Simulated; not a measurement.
# Zn2Ca4N4, PBE: a self-consistent calculation at fixed positions

Program: an electronic-structure code (development build), plane waves with its own PAW datasets. The cell is a slab in vacuum. It was generated, and needn't be a real material.

## Input

Lengths are in Å, energies in eV and positions fractional. Keys for the starting density, mixing and convergence are left out.

```yaml
crystal:
  lattice:
    - [3.651673, 0.0, 0.0]
    - [1.79893, -8.587108, 0.0]
    - [0.0, 0.0, 14.930739]
  atoms:
    - { symbol: Zn, position: [0.047614, 0.941159, 0.040323] }
    - { symbol: Zn, position: [0.241876, 0.642166, 0.230011] }
    - { symbol: Ca, position: [0.399607, 0.261149, 0.042837] }
    - { symbol: Ca, position: [0.559889, 0.971066, 0.23291] }
    - { symbol: Ca, position: [0.724761, 0.606946, 0.038556] }
    - { symbol: Ca, position: [0.930641, 0.319185, 0.23364] }
    - { symbol: "N", position: [0.280953, 0.482552, 0.144191] }
    - { symbol: "N", position: [0.529495, 0.200503, 0.341736] }
    - { symbol: "N", position: [0.029246, 0.102925, 0.124491] }
    - { symbol: "N", position: [0.190085, 0.811257, 0.315842] }
kpoints:
  mp_grid: { grid: [5, 2, 1], shift: [0.5, 0.5, 0.0] }
magnetization:
  spin_polarized: false
scf:
  occupations: { method: fermi_dirac }
  lower_state_search: "off"
hamiltonian:
  pseudopotentials: { kind: paw }
  xc: pbe
basis:
  ecutwfc: 420
```

## Result

- Free energy: -15438.1060 eV per cell, -1543.8106 eV per atom (its zero depends on the PAW datasets)
- Energy extrapolated to zero smearing: -15437.9057 eV per cell
- Valence electrons: 84
- k-points at the start of the run: 5
- Spin: not polarised

Electrons near each atom are the smooth valence density's integral over a sphere (radii in Å: Zn 1.40, Ca 1.40, N 1.02). The spheres may overlap, only waves up to 11 Å⁻¹ are summed, and the values aren't ionic charges.

| Atom | Electrons |
|---|---|
| Zn 1 | 11.35 |
| Zn 2 | 11.65 |
| Ca 3 | 8.50 |
| Ca 4 | 8.43 |
| Ca 5 | 8.36 |
| Ca 6 | 8.47 |
| N 7 | 4.72 |
| N 8 | 4.31 |
| N 9 | 4.72 |
| N 10 | 4.44 |

Long-wave Fourier components of the smooth valence density, as the integral over the cell of the density times exp(-iG·r), in electrons:

| h k l | d, Å | Re | Im |
|---|---|---|---|
| 0 0 1 | 14.931 | 35.2 | -54.9 |
| 0 1 0 | 8.587 | 3.39 | -0.55 |
| 0 0 2 | 7.465 | -9.06 | -22.1 |
| 0 1 1 | 7.444 | 0.74 | -1.05 |
| 0 1 -1 | 7.444 | 0.78 | 0.20 |
| 0 1 2 | 5.634 | 2.33 | 0.26 |
| 0 1 -2 | 5.634 | 5.72 | -4.81 |
| 0 0 3 | 4.977 | 11.0 | 1.62 |
| 0 1 3 | 4.306 | 1.51 | -2.46 |
| 0 1 -3 | 4.306 | 13.5 | 6.37 |
| 0 2 0 | 4.294 | 0.60 | -3.42 |
| 0 2 1 | 4.126 | 5.32 | -0.38 |
| 0 2 -1 | 4.126 | 11.2 | -2.95 |
| 0 0 4 | 3.733 | 21.3 | -14.3 |

This state isn't known to be the ground state.
